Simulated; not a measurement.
# Lu2Br2O2, r2SCAN: a self-consistent calculation at fixed positions

Program: an electronic-structure code (development build), plane waves with its own PAW datasets. The cell is strained, with displaced atoms. It was generated, and needn't be a real material.

## Input

Lengths are in Å, energies in eV and positions fractional. Keys for the starting density, mixing and convergence are left out.

```yaml
crystal:
  lattice:
    - [3.600969, 0.021453, -0.039214]
    - [0.021453, 3.737351, -0.139306]
    - [-0.087019, -0.309133, 8.333331]
  atoms:
    - { symbol: Lu, position: [0.754655, 0.766161, 0.359253] }
    - { symbol: Lu, position: [0.237645, 0.248457, 0.631689] }
    - { symbol: Br, position: [0.234984, 0.255816, 0.164788] }
    - { symbol: Br, position: [0.739923, 0.742458, 0.836234] }
    - { symbol: O, position: [0.797795, 0.228581, 0.49764] }
    - { symbol: O, position: [0.264924, 0.749013, 0.503237] }
kpoints:
  mp_grid: { grid: [5, 5, 2], shift: [0.0, 0.0, 0.5] }
magnetization:
  spin_polarized: false
scf:
  occupations: { method: gaussian, width: 0.186 }
  lower_state_search: "off"
hamiltonian:
  pseudopotentials: { kind: paw }
  xc: r2scan
basis:
  ecutwfc: 500
```

## Result

- Free energy: -36223.1145 eV per cell, -6037.1857 eV per atom (its zero depends on the PAW datasets)
- Energy extrapolated to zero smearing: -36223.1145 eV per cell
- Valence electrons: 76
- k-points at the start of the run: 25
- Spin: not polarised

Electrons near each atom are the smooth valence density's integral over a sphere (radii in Å: Lu 1.40, Br 1.40, O 0.95). The spheres may overlap, only waves up to 11 Å⁻¹ are summed, and the values aren't ionic charges.

| Atom | Electrons |
|---|---|
| Lu 1 | 23.16 |
| Lu 2 | 23.34 |
| Br 3 | 6.17 |
| Br 4 | 6.16 |
| O 5 | 5.93 |
| O 6 | 5.88 |

Long-wave Fourier components of the smooth valence density, as its integral over the cell times exp(-iG·r), in electrons:

| h k l | d, Å | Re | Im |
|---|---|---|---|
| 0 0 1 | 8.315 | -35.9 | -0.83 |
| 0 0 2 | 4.157 | 0.86 | -0.33 |
| 0 1 0 | 3.729 | 2.41 | -0.05 |
| 1 0 0 | 3.600 | 3.14 | -0.16 |
| 0 1 -1 | 3.501 | -23.6 | 2.21 |
| 1 0 -1 | 3.329 | -23.8 | 0.89 |
| 0 1 1 | 3.312 | 19.1 | -0.51 |
| 1 0 1 | 3.279 | 19.3 | 1.08 |
| 0 1 -2 | 2.884 | 38.0 | -3.30 |
| 0 0 3 | 2.772 | 14.0 | 2.50 |
| 1 0 -2 | 2.750 | 37.5 | -0.93 |
| 1 0 2 | 2.694 | -35.5 | -2.99 |
| 0 1 2 | 2.679 | -35.0 | -0.29 |
| 1 1 0 | 2.604 | -27.2 | -0.71 |

This state isn't known to be the ground state.
